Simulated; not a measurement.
# H8Cl2N4Zn, r2SCAN: a self-consistent calculation at fixed positions

Program: an electronic-structure code (development build), plane waves with its own PAW datasets. The cell is disordered. It was generated, and needn't be a real material.

## Input

Lengths are in Å, energies in eV and positions fractional. Keys for the starting density, mixing and convergence are left out.

```yaml
crystal:
  lattice:
    - [5.52078, 0.486817, -0.561456]
    - [1.199157, 5.253745, 0.106166]
    - [-1.20328, 0.213853, 5.582895]
  atoms:
    - { symbol: H, position: [0.4348, 0.103869, 0.308814] }
    - { symbol: H, position: [0.580095, 0.590186, 0.275453] }
    - { symbol: H, position: [0.041821, 0.067013, 0.12734] }
    - { symbol: H, position: [0.156282, 0.404197, 0.709775] }
    - { symbol: Cl, position: [0.747236, 0.89049, 0.154527] }
    - { symbol: Cl, position: [0.580953, 0.147881, 0.694491] }
    - { symbol: "N", position: [0.321022, 0.822146, 0.410516] }
    - { symbol: "N", position: [0.882059, 0.228867, 0.459249] }
    - { symbol: "N", position: [0.826462, 0.699564, 0.562528] }
    - { symbol: "N", position: [0.781289, 0.417725, 0.063948] }
    - { symbol: H, position: [0.652244, 0.716199, 0.803339] }
    - { symbol: H, position: [0.335494, 0.309919, 0.070319] }
    - { symbol: H, position: [0.13973, 0.268584, 0.304333] }
    - { symbol: H, position: [0.804824, 0.418207, 0.735197] }
    - { symbol: Zn, position: [0.245914, 0.787391, 0.878749] }
kpoints:
  mp_grid: { grid: [4, 4, 4], shift: [0.0, 0.0, 0.5] }
magnetization:
  spin_polarized: false
scf:
  occupations: { method: gaussian, width: 0.1373 }
  lower_state_search: "off"
hamiltonian:
  pseudopotentials: { kind: paw }
  xc: r2scan
basis:
  ecutwfc: 500
```

## Result

- Free energy: -7128.1405 eV per cell, -475.2094 eV per atom (its zero depends on the PAW datasets)
- Energy extrapolated to zero smearing: -7128.1073 eV per cell
- Valence electrons: 54
- k-points at the start of the run: 32
- Spin: not polarised

Electrons near each atom are the smooth valence density's integral over a sphere (radii in Å: H 0.66, Cl 1.28, N 1.02, Zn 1.40). The spheres may overlap, only waves up to 11 Å⁻¹ are summed, and the values aren't ionic charges.

| Atom | Electrons |
|---|---|
| H 1 | 0.43 |
| H 2 | 0.39 |
| H 3 | 0.43 |
| H 4 | 0.41 |
| Cl 5 | 6.05 |
| Cl 6 | 6.06 |
| N 7 | 4.19 |
| N 8 | 4.15 |
| N 9 | 4.20 |
| N 10 | 4.22 |
| H 11 | 0.43 |
| H 12 | 0.47 |
| H 13 | 0.39 |
| H 14 | 0.40 |
| Zn 15 | 10.60 |

Long-wave Fourier components of the smooth valence density, as its integral over the cell times exp(-iG·r), in electrons:

| h k l | d, Å | Re | Im |
|---|---|---|---|
| 0 0 1 | 5.411 | 1.40 | 3.37 |
| 0 1 0 | 5.103 | 5.96 | 8.59 |
| 1 0 0 | 5.025 | -0.81 | 4.05 |
| 1 0 -1 | 4.468 | -6.65 | -1.88 |
| 1 1 0 | 4.347 | 6.65 | -3.89 |
| 0 1 1 | 3.938 | -3.80 | 4.45 |
| 1 1 -1 | 3.740 | 8.95 | -3.60 |
| 0 1 -1 | 3.522 | 1.89 | 5.02 |
| 1 0 1 | 3.204 | 4.39 | -5.95 |
| 1 1 1 | 3.121 | 1.54 | 3.68 |
| 1 -1 0 | 3.115 | -12.4 | -2.78 |
| 1 -1 -1 | 3.079 | -7.34 | 5.58 |
| 1 0 -2 | 2.785 | -11.7 | 1.77 |
| 0 0 2 | 2.705 | 2.87 | 2.88 |

This state isn't known to be the ground state.
